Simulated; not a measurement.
# ErAg2, HSE06: a self-consistent calculation at fixed positions

Program: an electronic-structure code (development build), plane waves with its own PAW datasets. The cell is a known structure type with other elements put in, at an estimated volume. It was generated, and needn't be a real material.

## Input

Lengths are in Å, energies in eV and positions fractional. Keys for the starting density, mixing and convergence are left out.

```yaml
crystal:
  lattice:
    - [0.0, 3.046821, 3.046821]
    - [3.046821, 0.0, 3.046821]
    - [3.046821, 3.046821, 0.0]
  atoms:
    - { symbol: Er, position: [0.0, 0.0, 0.0] }
    - { symbol: Ag, position: [0.25, 0.25, 0.25] }
    - { symbol: Ag, position: [0.75, 0.75, 0.75] }
kpoints:
  mp_grid: { grid: [3, 3, 3], shift: [0, 0, 0] }
magnetization:
  spin_polarized: false
scf:
  occupations: { method: fermi_dirac }
hamiltonian:
  pseudopotentials: { kind: paw }
  xc: hse06
basis:
  ecutwfc: 420
```

## Result

The hybrid ran on the mesh above. Its free energy and density were then corrected to a 5×5×5 mesh, by adding the change that a PBE run showed between the two meshes.

- Free energy: -27268.6143 eV per cell, -9089.5381 eV per atom (its zero depends on the PAW datasets)
- Valence electrons: 60
- Spin: not polarised

Electrons near each atom are the smooth valence density's integral over a sphere (radii in Å: Er 1.40, Ag 1.40). The spheres may overlap, only waves up to 11 Å⁻¹ are summed, and the values aren't ionic charges.

| Atom | Electrons |
|---|---|
| Er 1 | 20.53 |
| Ag 2 | 18.39 |
| Ag 3 | 18.39 |

Long-wave Fourier components of the smooth valence density, as its integral over the cell times exp(-iG·r), in electrons:

| h k l | d, Å | Re | Im |
|---|---|---|---|
| 0 0 1 | 3.518 | 16.0 | 0.00 |
| 0 1 0 | 3.518 | 16.0 | 0.00 |
| 1 0 0 | 3.518 | 16.0 | 0.00 |
| 1 1 1 | 3.518 | 16.0 | 0.00 |
| 0 1 1 | 3.047 | -10.7 | 0.00 |
| 1 0 1 | 3.047 | -10.7 | 0.00 |
| 1 1 0 | 3.047 | -10.7 | 0.00 |
| 1 2 1 | 2.154 | 29.6 | 0.00 |
| 2 1 1 | 2.154 | 29.6 | 0.00 |
| 0 1 -1 | 2.154 | 29.6 | 0.00 |
| 1 0 -1 | 2.154 | 29.6 | 0.00 |
| 1 1 2 | 2.154 | 29.6 | 0.00 |
| 1 -1 0 | 2.154 | 29.6 | 0.00 |
| 0 1 2 | 1.837 | 9.23 | 0.00 |

A later search on this cell and these settings reached a lower state, so the state above isn't the ground state.
